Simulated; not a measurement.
# Gd2Si2Co2As, PBE: a self-consistent calculation at fixed positions

Program: an electronic-structure code (development build), plane waves with its own PAW datasets. The cell is a stack of two films. It was generated, and needn't be a real material.

## Input

Lengths are in Å, energies in eV and positions fractional. Keys for the starting density, mixing and convergence are left out.

```yaml
crystal:
  lattice:
    - [4.835466, -0.026757, 0.071612]
    - [1.766728, -3.764632, 0.029955]
    - [0.115036, -0.008714, 7.755298]
  atoms:
    - { symbol: Gd, position: [0.062317, 0.063747, 0.177148], spin: 7.0 }
    - { symbol: Si, position: [0.406194, 0.371868, 0.395048] }
    - { symbol: Si, position: [0.026587, 0.569842, 0.512582] }
    - { symbol: Co, position: [0.519559, 0.307552, 0.056415], spin: 3.0 }
    - { symbol: Co, position: [0.644214, 0.784789, 0.325425], spin: 3.0 }
    - { symbol: Gd, position: [0.678027, 0.400585, 0.697241], spin: -7.0 }
    - { symbol: As, position: [0.371836, 0.053321, 0.875049] }
kpoints:
  mp_grid: { grid: [4, 5, 3], shift: [0.5, 0.5, 0.5] }
magnetization:
  spin_polarized: true
scf:
  occupations: { method: fermi_dirac }
hamiltonian:
  pseudopotentials: { kind: paw }
  xc: pbe
basis:
  ecutwfc: 420
```

## Result

- Free energy: -35043.5498 eV per cell, -5006.2214 eV per atom (its zero depends on the PAW datasets)
- Energy extrapolated to zero smearing: -35043.4545 eV per cell
- Valence electrons: 93
- k-points at the start of the run: 30
- Spin: collinear
- Total spin moment of the cell: about -0.3 μB

Electrons near each atom are the smooth valence density's integral over a sphere (radii in Å: Gd 1.40, Si 1.40, Co 1.39, As 1.40). The spheres may overlap, only waves up to 11 Å⁻¹ are summed, and the values aren't ionic charges. The spin moments are the program's own, from other spheres that don't overlap.

| Atom | Electrons | Spin moment, μB |
|---|---|---|
| Gd 1 | 15.87 | 6.87 |
| Si 2 | 4.00 | 0.00 |
| Si 3 | 4.00 | 0.00 |
| Co 4 | 16.89 | -0.14 |
| Co 5 | 16.83 | -0.17 |
| Gd 6 | 15.88 | -6.83 |
| As 7 | 14.43 | 0.01 |

Long-wave Fourier components of the smooth valence density, as its integral over the cell times exp(-iG·r), in electrons:

| h k l | d, Å | Re | Im |
|---|---|---|---|
| 0 0 1 | 7.753 | 13.6 | -11.1 |
| 1 0 0 | 4.365 | -25.2 | 9.80 |
| 0 0 2 | 3.876 | -12.6 | -2.18 |
| 1 0 1 | 3.846 | -7.74 | -21.5 |
| 1 0 -1 | 3.762 | -9.39 | -6.40 |
| 0 1 0 | 3.755 | 7.37 | -15.7 |
| 1 1 0 | 3.753 | 1.85 | -10.6 |
| 1 1 1 | 3.411 | 6.95 | 10.2 |
| 0 1 1 | 3.382 | 22.8 | -31.3 |
| 0 1 -1 | 3.377 | 0.06 | -8.33 |
| 1 1 -1 | 3.347 | 4.74 | 2.72 |
| 1 0 2 | 2.936 | -3.03 | -20.5 |
| 1 0 -2 | 2.862 | -9.50 | 0.90 |
| 1 1 2 | 2.730 | 5.51 | -11.6 |

This state isn't known to be the ground state.
